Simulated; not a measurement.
# Yb2P2S8, PBE: a self-consistent calculation at fixed positions

Program: an electronic-structure code (development build), plane waves with its own PAW datasets. The cell is disordered. It was generated, and needn't be a real material.

## Input

Lengths are in Å, energies in eV and positions fractional. Keys for the starting density, mixing and convergence are left out.

```yaml
crystal:
  lattice:
    - [6.777354, 0.646892, 0.625079]
    - [0.614177, 6.650791, 0.476762]
    - [0.628912, 0.389901, 6.117033]
  atoms:
    - { symbol: Yb, position: [0.453686, 0.431064, 0.535934] }
    - { symbol: Yb, position: [0.033866, 0.774701, 0.85738] }
    - { symbol: P, position: [0.077363, 0.225036, 0.516547] }
    - { symbol: P, position: [0.877115, 0.403532, 0.204956] }
    - { symbol: S, position: [0.325362, 0.991465, 0.248368] }
    - { symbol: S, position: [0.790126, 0.351436, 0.832326] }
    - { symbol: S, position: [0.595976, 0.700529, 0.089124] }
    - { symbol: S, position: [0.820195, 0.67532, 0.483208] }
    - { symbol: S, position: [0.681068, 0.036552, 0.303929] }
    - { symbol: S, position: [0.171986, 0.187686, 0.910842] }
    - { symbol: S, position: [0.367828, 0.441509, 0.053904] }
    - { symbol: S, position: [0.475303, 0.875905, 0.675451] }
kpoints:
  mp_grid: { grid: [3, 3, 3], shift: [0.0, 0.5, 0.5] }
magnetization:
  spin_polarized: false
scf:
  occupations: { method: fermi_dirac }
  lower_state_search: "off"
hamiltonian:
  pseudopotentials: { kind: paw }
  xc: pbe
basis:
  ecutwfc: 420
```

## Result

- Free energy: -36316.2127 eV per cell, -3026.3511 eV per atom (its zero depends on the PAW datasets)
- Energy extrapolated to zero smearing: -36316.0059 eV per cell
- Valence electrons: 106
- k-points at the start of the run: 14
- Spin: not polarised

Electrons near each atom are the smooth valence density's integral over a sphere (radii in Å: Yb 1.40, P 1.39, S 1.32). The spheres may overlap, only waves up to 11 Å⁻¹ are summed, and the values aren't ionic charges.

| Atom | Electrons |
|---|---|
| Yb 1 | 21.86 |
| Yb 2 | 21.84 |
| P 3 | 4.16 |
| P 4 | 4.16 |
| S 5 | 5.03 |
| S 6 | 5.10 |
| S 7 | 5.08 |
| S 8 | 5.06 |
| S 9 | 5.00 |
| S 10 | 5.09 |
| S 11 | 5.07 |
| S 12 | 5.03 |

Long-wave Fourier components of the smooth valence density, as its integral over the cell times exp(-iG·r), in electrons:

| h k l | d, Å | Re | Im |
|---|---|---|---|
| 1 0 0 | 6.606 | -4.40 | -6.41 |
| 0 1 0 | 6.533 | -15.0 | 7.41 |
| 0 0 1 | 6.004 | -3.54 | 15.0 |
| 1 1 0 | 5.093 | 11.3 | 15.4 |
| 1 0 1 | 4.891 | 32.3 | 11.6 |
| 0 1 1 | 4.683 | 1.53 | 11.7 |
| 1 1 1 | 4.391 | -17.1 | 8.07 |
| 1 -1 0 | 4.298 | 18.6 | -18.2 |
| 0 1 -1 | 4.198 | 23.4 | 18.3 |
| 1 0 -1 | 4.099 | 18.9 | -14.2 |
| 1 -1 1 | 3.567 | 0.06 | -3.84 |
| 1 1 -1 | 3.520 | 7.62 | -12.0 |
| 1 -1 -1 | 3.426 | -27.7 | -10.1 |
| 2 0 0 | 3.303 | 25.2 | 5.23 |

This state isn't known to be the ground state.
